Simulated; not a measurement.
# RbNbO3, HSE06: a self-consistent calculation at fixed positions

Program: an electronic-structure code (development build), plane waves with its own PAW datasets. The cell matches entry 1568982 of the Crystallography Open Database, at 1.036 times its volume per atom.

## Input

Lengths are in Å, energies in eV and positions fractional. Keys for the starting density, mixing and convergence are left out.

```yaml
crystal:
  lattice:
    - [4.056185, 0.0, 0.0]
    - [0.0, 4.056185, 0.0]
    - [0.0, 0.0, 4.366272]
  atoms:
    - { symbol: Rb, position: [0.0, 0.0, 0.0] }
    - { symbol: Nb, position: [0.5, 0.5, 0.5251], spin: 1.0 }
    - { symbol: O, position: [0.5, 0.5, 0.9509] }
    - { symbol: O, position: [0.5, 0.0, 0.4742] }
    - { symbol: O, position: [0.0, 0.5, 0.4742] }
kpoints:
  mp_grid: { grid: [3, 3, 3], shift: [0, 0, 0] }
magnetization:
  spin_polarized: true
scf:
  occupations: { method: fermi_dirac }
hamiltonian:
  pseudopotentials: { kind: paw }
  xc: hse06
basis:
  ecutwfc: 420
```

## Result

The hybrid ran on the mesh above. Its free energy and density were then corrected to a 5×5×4 mesh, by adding the change that a PBE run showed between the two meshes.

- Free energy: -9530.4875 eV per cell, -1906.0975 eV per atom (its zero depends on the PAW datasets)
- Valence electrons: 40
- k-points at the start of the run: 6
- Spin: collinear, with every site's spin moment under 0.01 μB

Electrons near each atom are the smooth valence density's integral over a sphere (radii in Å: Rb 1.40, Nb 1.40, O 0.95). The spheres may overlap, only waves up to 11 Å⁻¹ are summed, and the values aren't ionic charges.

| Atom | Electrons |
|---|---|
| Rb 1 | 7.54 |
| Nb 2 | 11.66 |
| O 3 | 5.73 |
| O 4 | 5.74 |
| O 5 | 5.74 |

Long-wave Fourier components of the smooth valence density, as the integral over the cell of the density times exp(-iG·r), in electrons:

| h k l | d, Å | Re | Im |
|---|---|---|---|
| 0 0 1 | 4.366 | -8.25 | 1.35 |
| 0 1 0 | 4.056 | -7.95 | 0.00 |
| 1 0 0 | 4.056 | -7.95 | 0.00 |
| 0 1 1 | 2.972 | 6.22 | -2.46 |
| 0 1 -1 | 2.972 | 6.22 | 2.46 |
| 1 0 1 | 2.972 | 6.22 | -2.46 |
| 1 0 -1 | 2.972 | 6.22 | 2.46 |
| 1 1 0 | 2.868 | 5.70 | 0.00 |
| 1 -1 0 | 2.868 | 5.70 | 0.00 |
| 1 1 1 | 2.397 | 9.01 | 3.20 |
| 1 1 -1 | 2.397 | 9.01 | -3.20 |
| 1 -1 1 | 2.397 | 9.01 | 3.20 |
| 1 -1 -1 | 2.397 | 9.01 | -3.20 |
| 0 0 2 | 2.183 | 15.7 | 2.86 |

This state isn't known to be the ground state.
